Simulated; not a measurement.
# Ag2Zr2, a composed functional: a self-consistent calculation at fixed positions

Program: an electronic-structure code (development build), plane waves with its own PAW datasets. The cell is strained, with displaced atoms. It was generated, and needn't be a real material.

## Input

Lengths are in Å, energies in eV and positions fractional. Keys for the starting density, mixing and convergence are left out.

```yaml
crystal:
  lattice:
    - [3.542411, 0.005267, 0.004212]
    - [0.005267, 3.547138, -0.003954]
    - [0.00802, -0.007528, 6.722036]
  atoms:
    - { symbol: Ag, position: [0.991373, 0.485178, 0.104168] }
    - { symbol: Ag, position: [0.506413, 0.989045, 0.892047] }
    - { symbol: Zr, position: [0.004699, 0.500283, 0.649874] }
    - { symbol: Zr, position: [0.488383, 0.007331, 0.363137] }
kpoints:
  mp_grid: { grid: [3, 3, 2], shift: [0, 0, 0] }
magnetization:
  spin_polarized: false
scf:
  occupations: { method: fermi_dirac }
hamiltonian:
  pseudopotentials: { kind: paw }
  xc:
    exchange: pbe
    correlation: pbe
    exx: { coeff: 0.151, omega: 0.211 }
basis:
  ecutwfc: 420
```

## Result

The hybrid ran on the mesh above. Its free energy and density were then corrected to a 5×5×3 mesh, by adding the change that a PBE run showed between the two meshes.

- Free energy: -23555.7829 eV per cell, -5888.9457 eV per atom (its zero depends on the PAW datasets)
- Valence electrons: 62
- k-points at the start of the run: 10
- Spin: not polarised

Electrons near each atom are the smooth valence density's integral over a sphere (radii in Å: Ag 1.40, Zr 1.40). The spheres may overlap, only waves up to 11 Å⁻¹ are summed, and the values aren't ionic charges.

| Atom | Electrons |
|---|---|
| Ag 1 | 18.13 |
| Ag 2 | 18.16 |
| Zr 3 | 9.88 |
| Zr 4 | 9.85 |

Long-wave Fourier components of the smooth valence density, as its integral over the cell times exp(-iG·r), in electrons:

| h k l | d, Å | Re | Im |
|---|---|---|---|
| 0 0 1 | 6.722 | 14.6 | 0.85 |
| 0 1 0 | 3.547 | 0.01 | -0.65 |
| 1 0 0 | 3.542 | 0.02 | 0.62 |
| 0 0 2 | 3.361 | 3.55 | 0.38 |
| 0 1 -1 | 3.140 | 0.97 | -6.62 |
| 1 0 1 | 3.137 | 0.48 | -5.20 |
| 0 1 1 | 3.134 | -2.09 | 6.45 |
| 1 0 -1 | 3.131 | 0.66 | 7.94 |
| 1 1 0 | 2.510 | -30.7 | -1.88 |
| 1 -1 0 | 2.503 | -30.6 | 1.19 |
| 0 1 -2 | 2.442 | 1.67 | -29.1 |
| 1 0 2 | 2.441 | 0.11 | -28.7 |
| 0 1 2 | 2.437 | -1.22 | 28.9 |
| 1 0 -2 | 2.435 | -0.55 | 29.3 |

This state isn't known to be the ground state.
